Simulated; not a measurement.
# Ni2O4H4, r2SCAN: a self-consistent calculation at fixed positions

Program: an electronic-structure code (development build), plane waves with its own PAW datasets. The cell is a known structure type with other elements put in, at an estimated volume. It was generated, and needn't be a real material.

## Input

Lengths are in Å, energies in eV and positions fractional. Keys for the starting density, mixing and convergence are left out.

```yaml
crystal:
  lattice:
    - [3.09206946, 0.0, 4.55483943]
    - [-1.54603473, 2.67781245, 0.0]
    - [3.09206946, 0.0, -4.55483943]
  atoms:
    - { symbol: Ni, position: [0.0, 0.0, 0.0], spin: 2.0 }
    - { symbol: Ni, position: [0.5, 0.0, 0.5], spin: 2.0 }
    - { symbol: O, position: [0.2743, 0.6667, 0.059] }
    - { symbol: O, position: [0.7743, 0.6667, 0.559] }
    - { symbol: O, position: [0.2257, 0.3333, 0.441] }
    - { symbol: O, position: [0.7257, 0.3333, 0.941] }
    - { symbol: H, position: [0.3935, 0.6667, 0.9398] }
    - { symbol: H, position: [0.8935, 0.6667, 0.4398] }
    - { symbol: H, position: [0.1065, 0.3333, 0.5602] }
    - { symbol: H, position: [0.6065, 0.3333, 0.0602] }
kpoints:
  mp_grid: { grid: [4, 7, 4], shift: [0.0, 0.0, 0.0] }
magnetization:
  spin_polarized: true
scf:
  occupations: { method: gaussian, width: 0.0148 }
hamiltonian:
  pseudopotentials: { kind: paw }
  xc: r2scan
basis:
  ecutwfc: 500
```

## Result

- Free energy: -14028.1099 eV per cell, -1402.8110 eV per atom (its zero depends on the PAW datasets)
- Energy extrapolated to zero smearing: -14028.1099 eV per cell
- Valence electrons: 64
- k-points at the start of the run: 58
- Spin: collinear
- Total spin moment of the cell: about 4.0 μB

Electrons near each atom are the smooth valence density's integral over a sphere (radii in Å: Ni 1.38, O 0.95, H 0.66). The spheres may overlap, only waves up to 11 Å⁻¹ are summed, and the values aren't ionic charges. The spin moments are the program's own, from other spheres that don't overlap.

| Atom | Electrons | Spin moment, μB |
|---|---|---|
| Ni 1 | 17.81 | 1.66 |
| Ni 2 | 17.81 | 1.66 |
| O 3 | 5.82 | 0.08 |
| O 4 | 5.82 | 0.08 |
| O 5 | 5.82 | 0.08 |
| O 6 | 5.82 | 0.08 |
| H 7 | 0.81 | 0.00 |
| H 8 | 0.81 | 0.00 |
| H 9 | 0.81 | 0.00 |
| H 10 | 0.81 | 0.00 |

Long-wave Fourier components of the smooth valence density, as its integral over the cell times exp(-iG·r), in electrons:

| h k l | d, Å | Re | Im |
|---|---|---|---|
| 1 0 -1 | 4.555 | 33.1 | 0.00 |
| 0 1 0 | 2.678 | 16.4 | 0.00 |
| 1 0 1 | 2.678 | 16.4 | 0.00 |
| 1 -1 1 | 2.678 | 16.3 | 0.00 |
| 1 1 -1 | 2.308 | 35.1 | 0.00 |
| 1 -1 -1 | 2.308 | 9.91 | 0.00 |
| 2 0 0 | 2.308 | 9.91 | 0.00 |
| 0 0 2 | 2.308 | 35.1 | 0.00 |
| 0 1 -2 | 2.308 | 9.91 | 0.00 |
| 2 -1 0 | 2.308 | 35.1 | 0.00 |
| 2 0 -2 | 2.277 | 11.2 | 0.00 |
| 2 1 -2 | 1.735 | 25.4 | 0.00 |
| 2 -1 -2 | 1.735 | 19.6 | 0.00 |
| 3 0 -1 | 1.735 | 19.6 | 0.00 |

This state isn't known to be the ground state.
